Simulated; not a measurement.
# Se4Mo2, PBE: a self-consistent calculation at fixed positions

Program: an electronic-structure code (development build), plane waves with its own PAW datasets. The cell is a slab in vacuum. It was generated, and needn't be a real material.

## Input

Lengths are in Å, energies in eV and positions fractional. Keys for the starting density, mixing and convergence are left out.

```yaml
crystal:
  lattice:
    - [3.355993, 0.0, 0.0]
    - [1.743422, 6.941213, 0.0]
    - [0.0, 0.0, 22.49402315]
  atoms:
    - { symbol: Se, position: [0.932615, 0.217509, 0.45966418] }
    - { symbol: Se, position: [0.419915, 0.136015, 0.59171021] }
    - { symbol: Mo, position: [0.499754, 0.99997, 0.40828979] }
    - { symbol: Mo, position: [0.069693, 0.894952, 0.52839024] }
    - { symbol: Se, position: [0.161126, 0.716476, 0.43480417] }
    - { symbol: Se, position: [0.70995, 0.655232, 0.56882021] }
kpoints:
  mp_grid: { grid: [6, 3, 1], shift: [0.5, 0.5, 0.0] }
magnetization:
  spin_polarized: false
scf:
  occupations: { method: fermi_dirac }
hamiltonian:
  pseudopotentials: { kind: paw }
  xc: pbe
basis:
  ecutwfc: 420
```

## Result

- Free energy: -31787.8473 eV per cell, -5297.9745 eV per atom (its zero depends on the PAW datasets)
- Energy extrapolated to zero smearing: -31787.7596 eV per cell
- Valence electrons: 92
- k-points at the start of the run: 9
- Spin: not polarised

Electrons near each atom are the smooth valence density's integral over a sphere (radii in Å: Se 1.40, Mo 1.40). The spheres may overlap, only waves up to 11 Å⁻¹ are summed, and the values aren't ionic charges.

| Atom | Electrons |
|---|---|
| Se 1 | 15.03 |
| Se 2 | 14.75 |
| Mo 3 | 12.47 |
| Mo 4 | 12.52 |
| Se 5 | 15.07 |
| Se 6 | 14.93 |

Long-wave Fourier components of the smooth valence density, as its integral over the cell times exp(-iG·r), in electrons:

| h k l | d, Å | Re | Im |
|---|---|---|---|
| 0 0 1 | 22.494 | -82.8 | -0.01 |
| 0 0 2 | 11.247 | 58.3 | 0.35 |
| 0 0 3 | 7.498 | -26.3 | -1.27 |
| 0 1 0 | 6.941 | 23.3 | 8.60 |
| 0 1 1 | 6.633 | -18.6 | -10.9 |
| 0 1 -1 | 6.633 | -22.0 | -5.75 |
| 0 1 2 | 5.907 | 10.8 | 11.5 |
| 0 1 -2 | 5.907 | 14.4 | 3.15 |
| 0 0 4 | 5.623 | -4.13 | 2.79 |
| 0 1 3 | 5.094 | -4.16 | -9.53 |
| 0 1 -3 | 5.094 | -2.65 | -1.01 |
| 0 0 5 | 4.499 | 25.8 | -4.67 |
| 0 1 4 | 4.370 | 1.80 | 4.88 |
| 0 1 -4 | 4.370 | -9.28 | -0.91 |

This state isn't known to be the ground state.
